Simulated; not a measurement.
# ScNi3Ga3, r2SCAN: a self-consistent calculation at fixed positions

Program: an electronic-structure code (development build), plane waves with its own PAW datasets. The system is an isolated atom, molecule or cluster in a periodic box.

## Input

Lengths are in Å, energies in eV and positions fractional. Keys for the starting density, mixing and convergence are left out.

```yaml
crystal:
  lattice:
    - [14.359477, 0.0, 0.0]
    - [0.0, 14.359477, 0.0]
    - [0.0, 0.0, 14.359477]
  atoms:
    - { symbol: Sc, position: [0.5, 0.5, 0.5] }
    - { symbol: Ni, position: [0.5, 0.311970646, 0.5], spin: 2 }
    - { symbol: Ga, position: [0.362512805, 0.533181651, 0.367852907] }
    - { symbol: Ni, position: [0.362512805, 0.637280947, 0.5], spin: 2 }
    - { symbol: Ga, position: [0.362512805, 0.533181651, 0.632147093] }
    - { symbol: Ni, position: [0.637487195, 0.637280947, 0.5], spin: 2 }
    - { symbol: Ga, position: [0.637487195, 0.533181651, 0.367852907] }
kpoints:
  mp_grid: { grid: [1, 1, 1], shift: [0.0, 0.0, 0.0] }
magnetization:
  spin_polarized: true
scf:
  occupations: { method: fermi_dirac }
hamiltonian:
  pseudopotentials: { kind: paw }
  xc: r2scan
basis:
  ecutwfc: 500
```

## Result

- Free energy: -31033.8939 eV per cell, -4433.4134 eV per atom (its zero depends on the PAW datasets)
- Energy extrapolated to zero smearing: -31033.8553 eV per cell
- Valence electrons: 104
- k-points at the start of the run: 1
- Spin: collinear
- Total spin moment of the cell: about 2.0 μB

Electrons near each atom are the smooth valence density's integral over a sphere (radii in Å: Sc 1.40, Ni 1.38, Ga 1.40). The spheres may overlap, only waves up to 11 Å⁻¹ are summed, and the values aren't ionic charges. The spin moments are the program's own, from other spheres that don't overlap.

| Atom | Electrons | Spin moment, μB |
|---|---|---|
| Sc 1 | 9.41 | -0.02 |
| Ni 2 | 16.95 | 1.20 |
| Ga 3 | 11.70 | 0.05 |
| Ni 4 | 17.29 | -0.47 |
| Ga 5 | 11.71 | 0.07 |
| Ni 6 | 17.10 | 0.95 |
| Ga 7 | 11.71 | -0.06 |

Long-wave Fourier components of the smooth valence density, as its integral over the cell times exp(-iG·r), in electrons:

| h k l | d, Å | Re | Im |
|---|---|---|---|
| 0 0 1 | 14.360 | -89.6 | -9.43 |
| 0 1 0 | 14.360 | -77.9 | 18.4 |
| 1 0 0 | 14.360 | -76.2 | -9.65 |
| 0 1 1 | 10.154 | 66.4 | -6.58 |
| 0 1 -1 | 10.154 | 62.5 | -24.6 |
| 1 0 1 | 10.154 | 73.9 | 12.4 |
| 1 0 -1 | 10.154 | 59.9 | 0.38 |
| 1 1 0 | 10.154 | 57.5 | 3.19 |
| 1 -1 0 | 10.154 | 53.6 | 15.4 |
| 1 1 1 | 8.290 | -56.1 | -6.07 |
| 1 1 -1 | 8.290 | -40.2 | 2.63 |
| 1 -1 1 | 8.290 | -51.1 | -17.8 |
| 1 -1 -1 | 8.290 | -40.1 | -3.40 |
| 0 0 2 | 7.180 | 57.5 | 12.0 |

This state isn't known to be the ground state.
